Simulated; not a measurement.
# Ga3CuCo2, r2SCAN: a self-consistent calculation at fixed positions

Program: an electronic-structure code (development build), plane waves with its own PAW datasets. The cell is a known structure type with other elements put in, at an estimated volume. It was generated, and needn't be a real material.

## Input

Lengths are in Å, energies in eV and positions fractional. Keys for the starting density, mixing and convergence are left out.

```yaml
crystal:
  lattice:
    - [5.02014, 0.0, 0.0]
    - [-2.51007, 4.347569, 0.0]
    - [0.0, 0.0, 3.943006]
  atoms:
    - { symbol: Ga, position: [0.5, 0.0, 0.5] }
    - { symbol: Ga, position: [0.5, 0.5, 0.5] }
    - { symbol: Ga, position: [0.0, 0.5, 0.5] }
    - { symbol: Cu, position: [0.0, 0.0, 0.0] }
    - { symbol: Co, position: [0.3333, 0.6667, 0.0] }
    - { symbol: Co, position: [0.6666, 0.3333, 0.0] }
kpoints:
  mp_grid: { grid: [4, 4, 5], shift: [0.0, 0.0, 0.0] }
magnetization:
  spin_polarized: false
scf:
  occupations: { method: fermi_dirac }
  lower_state_search: "off"
hamiltonian:
  pseudopotentials: { kind: paw }
  xc: r2scan
basis:
  ecutwfc: 500
```

## Result

- Free energy: -28263.8068 eV per cell, -4710.6345 eV per atom (its zero depends on the PAW datasets)
- Energy extrapolated to zero smearing: -28263.7140 eV per cell
- Valence electrons: 92
- k-points at the start of the run: 21
- Spin: not polarised

Electrons near each atom are the smooth valence density's integral over a sphere (radii in Å: Ga 1.40, Cu 1.40, Co 1.39). The spheres may overlap, only waves up to 11 Å⁻¹ are summed, and the values aren't ionic charges.

| Atom | Electrons |
|---|---|
| Ga 1 | 12.52 |
| Ga 2 | 12.52 |
| Ga 3 | 12.52 |
| Cu 4 | 18.16 |
| Co 5 | 16.81 |
| Co 6 | 16.81 |

Long-wave Fourier components of the smooth valence density, as its integral over the cell times exp(-iG·r), in electrons:

| h k l | d, Å | Re | Im |
|---|---|---|---|
| 0 1 0 | 4.348 | -8.79 | 0.00 |
| 1 0 0 | 4.348 | -8.79 | 0.00 |
| 1 -1 0 | 4.348 | -8.79 | 0.00 |
| 0 0 1 | 3.943 | 13.7 | 0.00 |
| 0 1 1 | 2.921 | 10.9 | 0.00 |
| 0 1 -1 | 2.921 | 10.9 | 0.00 |
| 1 0 1 | 2.921 | 10.9 | 0.00 |
| 1 0 -1 | 2.921 | 10.9 | 0.00 |
| 1 -1 1 | 2.921 | 10.9 | 0.00 |
| 1 -1 -1 | 2.921 | 10.9 | 0.00 |
| 1 1 0 | 2.510 | 27.9 | 0.01 |
| 1 -2 0 | 2.510 | 27.9 | 0.01 |
| 2 -1 0 | 2.510 | 27.9 | 0.01 |
| 0 2 0 | 2.174 | 24.1 | 0.00 |

This state isn't known to be the ground state.
